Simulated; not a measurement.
# Ca8S7, PBE: a self-consistent calculation at fixed positions

Program: an electronic-structure code (development build), plane waves with its own PAW datasets. The cell is a crystal's, with a point defect. It was generated, and needn't be a real material.

## Input

Lengths are in Å, energies in eV and positions fractional. Keys for the starting density, mixing and convergence are left out.

```yaml
crystal:
  lattice:
    - [0.0, 5.66083189, 5.66083189]
    - [5.66083189, 0.0, 5.66083189]
    - [5.66083189, 5.66083189, 0.0]
  atoms:
    - { symbol: Ca, position: [0.0, 0.0, 0.0] }
    - { symbol: Ca, position: [0.003048984, 0.003048984, 0.496951016], spin: 0.1667 }
    - { symbol: Ca, position: [0.003048984, 0.496951016, 0.003048984], spin: 0.1667 }
    - { symbol: Ca, position: [0.003048984, 0.496951016, 0.496951016], spin: 0.1667 }
    - { symbol: Ca, position: [0.496951016, 0.003048984, 0.003048984], spin: 0.1667 }
    - { symbol: Ca, position: [0.496951016, 0.003048984, 0.496951016], spin: 0.1667 }
    - { symbol: Ca, position: [0.496951016, 0.496951016, 0.003048984], spin: 0.1667 }
    - { symbol: Ca, position: [0.5, 0.5, 0.5] }
    - { symbol: S, position: [0.25, 0.25, 0.25] }
    - { symbol: S, position: [0.25, 0.25, 0.75] }
    - { symbol: S, position: [0.25, 0.75, 0.25] }
    - { symbol: S, position: [0.25, 0.75, 0.75] }
    - { symbol: S, position: [0.75, 0.25, 0.25] }
    - { symbol: S, position: [0.75, 0.25, 0.75] }
    - { symbol: S, position: [0.75, 0.75, 0.25] }
kpoints:
  mp_grid: { grid: [3, 3, 3], shift: [0.0, 0.0, 0.0] }
magnetization:
  spin_polarized: true
scf:
  occupations: { method: fermi_dirac }
hamiltonian:
  pseudopotentials: { kind: paw }
  xc: pbe
basis:
  ecutwfc: 420
total_charge: 1
```

## Result

- Free energy: -20887.0640 eV per cell, -1392.4709 eV per atom (its zero depends on the PAW datasets)
- Energy extrapolated to zero smearing: -20887.0582 eV per cell
- Valence electrons: 121
- k-points at the start of the run: 4
- Spin: collinear
- Total spin moment of the cell: about 1.0 μB

Electrons near each atom are the smooth valence density's integral over a sphere (radii in Å: Ca 1.40, S 1.32). The spheres may overlap, only waves up to 11 Å⁻¹ are summed, and the values aren't ionic charges. The spin moments are the program's own, from other spheres that don't overlap.

| Atom | Electrons | Spin moment, μB |
|---|---|---|
| Ca 1 | 8.46 | 0.00 |
| Ca 2 | 8.43 | 0.02 |
| Ca 3 | 8.43 | 0.02 |
| Ca 4 | 8.43 | 0.02 |
| Ca 5 | 8.43 | 0.02 |
| Ca 6 | 8.43 | 0.02 |
| Ca 7 | 8.43 | 0.02 |
| Ca 8 | 8.46 | 0.00 |
| S 9 | 5.41 | 0.00 |
| S 10 | 5.38 | 0.01 |
| S 11 | 5.38 | 0.01 |
| S 12 | 5.38 | 0.01 |
| S 13 | 5.38 | 0.01 |
| S 14 | 5.38 | 0.01 |
| S 15 | 5.38 | 0.01 |

Long-wave Fourier components of the smooth valence density, as its integral over the cell times exp(-iG·r), in electrons:

| h k l | d, Å | Re | Im |
|---|---|---|---|
| 0 0 1 | 6.537 | 0.00 | -6.24 |
| 0 1 0 | 6.537 | 0.00 | -6.24 |
| 1 0 0 | 6.537 | 0.00 | -6.24 |
| 1 1 1 | 6.537 | 0.00 | 6.24 |
| 0 1 1 | 5.661 | 5.03 | 0.00 |
| 1 0 1 | 5.661 | 5.03 | 0.00 |
| 1 1 0 | 5.661 | 5.03 | 0.00 |
| 0 1 -1 | 4.003 | -3.89 | 0.00 |
| 1 0 -1 | 4.003 | -3.89 | 0.00 |
| 1 1 2 | 4.003 | -3.89 | 0.00 |
| 1 2 1 | 4.003 | -3.89 | 0.00 |
| 1 -1 0 | 4.003 | -3.89 | 0.00 |
| 2 1 1 | 4.003 | -3.89 | 0.00 |
| 0 1 2 | 3.414 | 0.00 | 3.01 |

This state isn't known to be the ground state.
